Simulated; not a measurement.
# CsCrP2S7, a composed functional +U: a self-consistent calculation at fixed positions

Program: an electronic-structure code (development build), plane waves with its own PAW datasets. The cell is disordered. It was generated, and needn't be a real material.

## Input

Lengths are in Å, energies in eV and positions fractional. Keys for the starting density, mixing and convergence are left out.

```yaml
crystal:
  lattice:
    - [6.140073, 0.505034, -1.15344]
    - [-0.834079, 7.428972, 0.309989]
    - [1.249919, -0.577636, 5.716605]
  atoms:
    - { symbol: Cs, position: [0.494626, 0.912553, 0.727185] }
    - { symbol: Cr, position: [0.012351, 0.172937, 0.943514] }
    - { symbol: P, position: [0.403977, 0.658352, 0.201276] }
    - { symbol: P, position: [0.685538, 0.499293, 0.919874] }
    - { symbol: S, position: [0.289484, 0.322927, 0.592225] }
    - { symbol: S, position: [0.644006, 0.476282, 0.446399] }
    - { symbol: S, position: [0.40815, 0.263794, 0.163394] }
    - { symbol: S, position: [0.800744, 0.930351, 0.22321] }
    - { symbol: S, position: [0.991467, 0.629376, 0.187978] }
    - { symbol: S, position: [0.054018, 0.603083, 0.622838] }
    - { symbol: S, position: [0.899053, 0.215344, 0.486981] }
kpoints:
  mp_grid: { grid: [3, 3, 3], shift: [0.0, 0.0, 0.5] }
magnetization:
  spin_polarized: false
scf:
  occupations: { method: methfessel_paxton, width: 0.0171 }
  lower_state_search: "off"
hamiltonian:
  pseudopotentials: { kind: paw }
  xc: { exchange: r2scan, correlation: pbe }
  hubbard:
    projectors: all-electron-ortho-atomic
    sites: [{ species: Cr, l: d, u_eff: 5.64 }]
basis:
  ecutwfc: 500
```

## Result

- Free energy: -16913.4473 eV per cell, -1537.5861 eV per atom (its zero depends on the PAW datasets)
- Energy extrapolated to zero smearing: -16913.4473 eV per cell
- Valence electrons: 75
- k-points at the start of the run: 14
- Spin: not polarised

Electrons near each atom are the smooth valence density's integral over a sphere (radii in Å: Cs 1.40, Cr 1.40, P 1.39, S 1.32). The spheres may overlap, only waves up to 11 Å⁻¹ are summed, and the values aren't ionic charges.

| Atom | Electrons |
|---|---|
| Cs 1 | 6.71 |
| Cr 2 | 12.41 |
| P 3 | 3.98 |
| P 4 | 3.96 |
| S 5 | 5.03 |
| S 6 | 5.04 |
| S 7 | 5.05 |
| S 8 | 5.05 |
| S 9 | 5.01 |
| S 10 | 4.99 |
| S 11 | 5.06 |

Eigenvalues of the Hubbard occupation matrices (for one spin):

- Cr 2 3d: 0.03 0.05 0.14 0.99 0.99

Long-wave Fourier components of the smooth valence density, as its integral over the cell times exp(-iG·r), in electrons:

| h k l | d, Å | Re | Im |
|---|---|---|---|
| 0 1 0 | 7.453 | -4.11 | -10.7 |
| 1 0 0 | 6.263 | 7.51 | 2.80 |
| 0 0 1 | 5.860 | 3.22 | -0.51 |
| 1 -1 0 | 4.880 | 5.74 | 9.10 |
| 0 1 -1 | 4.797 | 3.45 | -7.37 |
| 1 1 0 | 4.713 | -0.81 | -6.02 |
| 0 1 1 | 4.437 | 11.0 | -0.45 |
| 1 0 1 | 4.319 | 10.3 | 0.69 |
| 1 0 -1 | 4.240 | 2.58 | -1.66 |
| 1 -1 1 | 3.880 | 2.26 | -0.10 |
| 1 1 -1 | 3.741 | -7.27 | -3.68 |
| 0 2 0 | 3.726 | -4.99 | -8.20 |
| 1 -1 -1 | 3.632 | 10.7 | 8.61 |
| 1 1 1 | 3.608 | 12.0 | -10.3 |

This state isn't known to be the ground state.
